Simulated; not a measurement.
# Mo2O8Cl2Fe2, a composed functional +U: a self-consistent calculation at fixed positions

Program: an electronic-structure code (development build), plane waves with its own PAW datasets. The cell is strained, with displaced atoms. It was generated, and needn't be a real material.

## Input

Lengths are in Å, energies in eV and positions fractional. Keys for the starting density, mixing and convergence are left out.

```yaml
crystal:
  lattice:
    - [6.904515, -0.258166, -0.223064]
    - [-0.258166, 6.929635, 0.163694]
    - [-0.169802, 0.124608, 5.153194]
  atoms:
    - { symbol: Mo, position: [0.736328, 0.246419, 0.99795] }
    - { symbol: Mo, position: [0.262391, 0.784013, 0.993463] }
    - { symbol: O, position: [0.261889, 0.968135, 0.196484] }
    - { symbol: O, position: [0.537644, 0.221283, 0.209967] }
    - { symbol: O, position: [0.256772, 0.557669, 0.22086] }
    - { symbol: O, position: [0.962131, 0.238218, 0.251851] }
    - { symbol: O, position: [0.753796, 0.046187, 0.802338] }
    - { symbol: O, position: [0.036774, 0.740735, 0.79369] }
    - { symbol: O, position: [0.764065, 0.474884, 0.817735] }
    - { symbol: O, position: [0.470779, 0.767215, 0.811191] }
    - { symbol: Cl, position: [0.254899, 0.250844, 0.69735] }
    - { symbol: Cl, position: [0.763973, 0.75753, 0.320935] }
    - { symbol: Fe, position: [0.249274, 0.261583, 0.275508] }
    - { symbol: Fe, position: [0.744213, 0.737947, 0.749693] }
kpoints:
  mp_grid: { grid: [3, 3, 4], shift: [0.5, 0.5, 0.5] }
magnetization:
  spin_polarized: false
scf:
  occupations: { method: fermi_dirac }
  lower_state_search: "off"
hamiltonian:
  pseudopotentials: { kind: paw }
  xc: { exchange: r2scan, correlation: pbesol }
  hubbard:
    projectors: all-electron-ortho-atomic
    sites:
      - { species: Fe, l: d, u_eff: 1.4 }
      - { species: Mo, l: d, u_eff: 3.61 }
basis:
  ecutwfc: 500
```

## Result

- Free energy: -25648.8079 eV per cell, -1832.0577 eV per atom (its zero depends on the PAW datasets)
- Energy extrapolated to zero smearing: -25648.6202 eV per cell
- Valence electrons: 122
- k-points at the start of the run: 18
- Spin: not polarised

Electrons near each atom are the smooth valence density's integral over a sphere (radii in Å: Mo 1.40, O 0.95, Cl 1.28, Fe 1.40). The spheres may overlap, only waves up to 11 Å⁻¹ are summed, and the values aren't ionic charges.

| Atom | Electrons |
|---|---|
| Mo 1 | 13.62 |
| Mo 2 | 13.98 |
| O 3 | 5.84 |
| O 4 | 5.71 |
| O 5 | 5.62 |
| O 6 | 5.60 |
| O 7 | 5.72 |
| O 8 | 5.70 |
| O 9 | 5.78 |
| O 10 | 5.76 |
| Cl 11 | 6.26 |
| Cl 12 | 6.21 |
| Fe 13 | 15.53 |
| Fe 14 | 15.81 |

Eigenvalues of the Hubbard occupation matrices (for one spin):

- Mo 1 4d: 0.35 0.38 0.39 0.40 0.41
- Mo 2 4d: 0.36 0.37 0.39 0.40 0.41
- Fe 13 3d: 0.20 0.23 0.78 0.95 0.96
- Fe 14 3d: 0.22 0.23 0.79 0.93 0.95

Long-wave Fourier components of the smooth valence density, as its integral over the cell times exp(-iG·r), in electrons:

| h k l | d, Å | Re | Im |
|---|---|---|---|
| 0 1 0 | 6.910 | 2.66 | 0.46 |
| 1 0 0 | 6.880 | -2.08 | 0.28 |
| 0 0 1 | 5.141 | 26.4 | 0.13 |
| 1 -1 0 | 5.062 | 4.94 | -1.55 |
| 1 1 0 | 4.708 | -9.08 | -1.92 |
| 1 0 -1 | 4.248 | 28.1 | 2.30 |
| 0 1 1 | 4.215 | -28.9 | 2.07 |
| 0 1 -1 | 4.040 | 34.4 | 4.49 |
| 1 0 1 | 4.000 | -34.7 | 2.26 |
| 1 -1 -1 | 3.757 | -28.5 | -4.17 |
| 1 1 -1 | 3.494 | 20.9 | -1.23 |
| 1 -1 1 | 3.473 | -22.9 | -3.05 |
| 0 2 0 | 3.455 | -50.0 | -1.05 |
| 1 1 1 | 3.450 | 25.6 | -3.69 |

This state isn't known to be the ground state.
